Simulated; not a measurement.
# Yb2Ni2Al8, a composed functional: a self-consistent calculation at fixed positions

Program: an electronic-structure code (development build), plane waves with its own PAW datasets. The cell is a known structure type with other elements put in, at an estimated volume. It was generated, and needn't be a real material.

## Input

Lengths are in Å, energies in eV and positions fractional. Keys for the starting density, mixing and convergence are left out.

```yaml
crystal:
  lattice:
    - [4.02154, 0.0, 0.0]
    - [2.01077, -7.651611, 0.0]
    - [0.0, 0.0, -6.49174]
  atoms:
    - { symbol: Yb, position: [0.38404, 0.23192, 0.75] }
    - { symbol: Yb, position: [0.61596, 0.76808, 0.25] }
    - { symbol: Ni, position: [0.72547, 0.54906, 0.75] }
    - { symbol: Ni, position: [0.27453, 0.45094, 0.25] }
    - { symbol: Al, position: [0.19004, 0.61992, 0.9473] }
    - { symbol: Al, position: [0.80996, 0.38008, 0.4473] }
    - { symbol: Al, position: [0.80996, 0.38008, 0.0527] }
    - { symbol: Al, position: [0.19004, 0.61992, 0.5527] }
    - { symbol: Al, position: [0.578, 0.844, 0.75] }
    - { symbol: Al, position: [0.422, 0.156, 0.25] }
    - { symbol: Al, position: [0.0, 0.0, 0.0] }
    - { symbol: Al, position: [0.0, 0.0, 0.5] }
kpoints:
  mp_grid: { grid: [5, 3, 3], shift: [0.5, 0.5, 0.0] }
magnetization:
  spin_polarized: false
scf:
  occupations: { method: fermi_dirac }
  lower_state_search: "off"
hamiltonian:
  pseudopotentials: { kind: paw }
  xc: { exchange: pbe, correlation: pbe }
basis:
  ecutwfc: 420
```

## Result

- Free energy: -43575.4351 eV per cell, -3631.2863 eV per atom (its zero depends on the PAW datasets)
- Energy extrapolated to zero smearing: -43575.3255 eV per cell
- Valence electrons: 108
- k-points at the start of the run: 16
- Spin: not polarised

Electrons near each atom are the smooth valence density's integral over a sphere (radii in Å: Yb 1.40, Ni 1.38, Al 1.40). The spheres may overlap, only waves up to 11 Å⁻¹ are summed, and the values aren't ionic charges.

| Atom | Electrons |
|---|---|
| Yb 1 | 22.16 |
| Yb 2 | 22.16 |
| Ni 3 | 18.16 |
| Ni 4 | 18.16 |
| Al 5 | 2.41 |
| Al 6 | 2.41 |
| Al 7 | 2.41 |
| Al 8 | 2.41 |
| Al 9 | 2.22 |
| Al 10 | 2.22 |
| Al 11 | 2.06 |
| Al 12 | 2.06 |

Long-wave Fourier components of the smooth valence density, as its integral over the cell times exp(-iG·r), in electrons:

| h k l | d, Å | Re | Im |
|---|---|---|---|
| 0 1 0 | 7.652 | -27.3 | 0.00 |
| 0 1 1 | 4.950 | 26.5 | 0.00 |
| 0 1 -1 | 4.950 | -26.5 | 0.00 |
| 1 0 0 | 3.889 | -30.6 | 0.00 |
| 1 1 0 | 3.889 | -30.6 | 0.00 |
| 0 2 0 | 3.826 | -9.93 | 0.00 |
| 1 0 1 | 3.337 | -4.96 | 0.00 |
| 1 0 -1 | 3.337 | 4.96 | 0.00 |
| 1 1 1 | 3.337 | 4.96 | 0.00 |
| 1 1 -1 | 3.337 | -4.96 | 0.00 |
| 0 2 1 | 3.296 | 24.0 | 0.00 |
| 0 2 -1 | 3.296 | -24.0 | 0.00 |
| 0 0 2 | 3.246 | -60.6 | 0.00 |
| 1 2 0 | 3.158 | 30.7 | 0.00 |

This state isn't known to be the ground state.
